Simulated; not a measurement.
# Os7Zr4, r2SCAN: a self-consistent calculation at fixed positions

Program: an electronic-structure code (development build), plane waves with its own PAW datasets. The cell is a crystal's, with a point defect. It was generated, and needn't be a real material.

## Input

Lengths are in Å, energies in eV and positions fractional. Keys for the starting density, mixing and convergence are left out.

```yaml
crystal:
  lattice:
    - [5.227833, 0.002254, 0.038611]
    - [-2.611965, 4.55601, -0.044123]
    - [0.063441, -0.047085, 8.599224]
  atoms:
    - { symbol: Os, position: [0.836164, 0.685488, 0.24916] }
    - { symbol: Os, position: [0.143429, 0.833654, 0.738162] }
    - { symbol: Os, position: [0.349021, 0.17604, 0.230376] }
    - { symbol: Os, position: [0.171843, 0.329128, 0.725312] }
    - { symbol: Os, position: [0.854872, 0.184583, 0.262134] }
    - { symbol: Os, position: [0.636628, 0.825239, 0.753657] }
    - { symbol: Zr, position: [0.315372, 0.632201, 0.057948] }
    - { symbol: Zr, position: [0.653763, 0.352589, 0.571627] }
    - { symbol: Zr, position: [0.342378, 0.652906, 0.438337] }
    - { symbol: Zr, position: [0.682722, 0.336303, 0.930249] }
    - { symbol: Os, position: [0.99379, 0.009289, 0.506285] }
kpoints:
  mp_grid: { grid: [4, 4, 2], shift: [0.0, 0.5, 0.0] }
magnetization:
  spin_polarized: false
scf:
  occupations: { method: fermi_dirac }
  lower_state_search: "off"
hamiltonian:
  pseudopotentials: { kind: paw }
  xc: r2scan
basis:
  ecutwfc: 500
```

## Result

- Free energy: -96564.4251 eV per cell, -8778.5841 eV per atom (its zero depends on the PAW datasets)
- Energy extrapolated to zero smearing: -96564.2616 eV per cell
- Valence electrons: 160
- k-points at the start of the run: 16
- Spin: not polarised

Electrons near each atom are the smooth valence density's integral over a sphere (radii in Å: Os 1.40, Zr 1.40). The spheres may overlap, only waves up to 11 Å⁻¹ are summed, and the values aren't ionic charges.

| Atom | Electrons |
|---|---|
| Os 1 | 14.95 |
| Os 2 | 15.08 |
| Os 3 | 14.92 |
| Os 4 | 15.24 |
| Os 5 | 15.01 |
| Os 6 | 15.03 |
| Zr 7 | 9.91 |
| Zr 8 | 10.05 |
| Zr 9 | 10.01 |
| Zr 10 | 9.92 |
| Os 11 | 15.29 |

Long-wave Fourier components of the smooth valence density, as its integral over the cell times exp(-iG·r), in electrons:

| h k l | d, Å | Re | Im |
|---|---|---|---|
| 0 0 1 | 8.598 | -16.9 | 1.89 |
| 0 1 0 | 4.557 | 3.76 | -1.73 |
| 1 0 0 | 4.536 | 8.16 | -0.60 |
| 1 -1 0 | 4.533 | 12.2 | 1.94 |
| 0 0 2 | 4.299 | -36.4 | -6.95 |
| 0 1 -1 | 4.045 | -0.44 | -0.34 |
| 1 -1 1 | 4.040 | -20.7 | -3.30 |
| 1 0 1 | 4.024 | -3.03 | -1.23 |
| 0 1 1 | 4.008 | -21.1 | 1.06 |
| 1 0 -1 | 4.000 | -21.3 | 1.65 |
| 1 -1 -1 | 3.980 | -5.17 | -2.41 |
| 1 -1 2 | 3.148 | -11.4 | -2.28 |
| 0 1 -2 | 3.144 | -6.47 | -0.97 |
| 1 0 2 | 3.132 | -15.0 | -1.69 |

This state isn't known to be the ground state.
